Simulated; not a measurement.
# O4Au4K4, r2SCAN: a self-consistent calculation at fixed positions

Program: an electronic-structure code (development build), plane waves with its own PAW datasets. The cell is a known structure type with other elements put in, at an estimated volume. It was generated, and needn't be a real material.

## Input

Lengths are in Å, energies in eV and positions fractional. Keys for the starting density, mixing and convergence are left out.

```yaml
crystal:
  lattice:
    - [0.0, 0.0, 5.437888]
    - [4.939547, -4.939547, 2.718944]
    - [4.939547, 4.939547, -2.718944]
  atoms:
    - { symbol: O, position: [0.2469, 0.2065, 0.2065] }
    - { symbol: O, position: [0.5466, 0.2065, 0.7935] }
    - { symbol: O, position: [0.2469, 0.7935, 0.7935] }
    - { symbol: O, position: [0.9596, 0.7935, 0.2065] }
    - { symbol: Au, position: [0.398, 0.204, 0.5] }
    - { symbol: Au, position: [0.398, 0.5, 0.796] }
    - { symbol: Au, position: [0.102, 0.796, 0.5] }
    - { symbol: Au, position: [0.102, 0.5, 0.204] }
    - { symbol: K, position: [0.7413, 0.1771, 0.1771] }
    - { symbol: K, position: [0.0816, 0.1771, 0.8229] }
    - { symbol: K, position: [0.7413, 0.8229, 0.8229] }
    - { symbol: K, position: [0.4358, 0.8229, 0.1771] }
kpoints:
  mp_grid: { grid: [4, 3, 3], shift: [0.0, 0.0, 0.0] }
magnetization:
  spin_polarized: false
scf:
  occupations: { method: fermi_dirac }
  lower_state_search: "off"
hamiltonian:
  pseudopotentials: { kind: paw }
  xc: r2scan
basis:
  ecutwfc: 500
```

## Result

- Free energy: -61099.2274 eV per cell, -5091.6023 eV per atom (its zero depends on the PAW datasets)
- Energy extrapolated to zero smearing: -61099.2274 eV per cell
- Valence electrons: 136
- k-points at the start of the run: 14
- Spin: not polarised

Electrons near each atom are the smooth valence density's integral over a sphere (radii in Å: O 0.95, Au 1.40, K 1.40). The spheres may overlap, only waves up to 11 Å⁻¹ are summed, and the values aren't ionic charges.

| Atom | Electrons |
|---|---|
| O 1 | 5.65 |
| O 2 | 5.65 |
| O 3 | 5.65 |
| O 4 | 5.65 |
| Au 5 | 17.96 |
| Au 6 | 17.96 |
| Au 7 | 17.96 |
| Au 8 | 17.96 |
| K 9 | 7.87 |
| K 10 | 7.87 |
| K 11 | 7.87 |
| K 12 | 7.87 |

Long-wave Fourier components of the smooth valence density, as its integral over the cell times exp(-iG·r), in electrons:

| h k l | d, Å | Re | Im |
|---|---|---|---|
| 0 0 1 | 6.986 | -4.53 | 0.00 |
| 0 1 0 | 6.986 | -4.53 | 0.00 |
| 0 1 1 | 4.939 | -11.0 | 0.00 |
| 0 1 -1 | 4.939 | -11.0 | 0.00 |
| 1 0 0 | 4.764 | -0.80 | -37.5 |
| 1 0 -1 | 4.764 | -0.80 | 37.5 |
| 1 1 0 | 4.764 | -0.80 | 37.5 |
| 1 1 -1 | 4.764 | -0.80 | -37.5 |
| 0 0 2 | 3.493 | -26.1 | 0.00 |
| 0 2 0 | 3.493 | -26.1 | 0.00 |
| 1 0 1 | 3.429 | 0.00 | -7.85 |
| 1 0 -2 | 3.429 | 0.00 | 7.85 |
| 1 1 1 | 3.429 | 0.00 | 7.85 |
| 1 1 -2 | 3.429 | 0.00 | -7.85 |

This state isn't known to be the ground state.
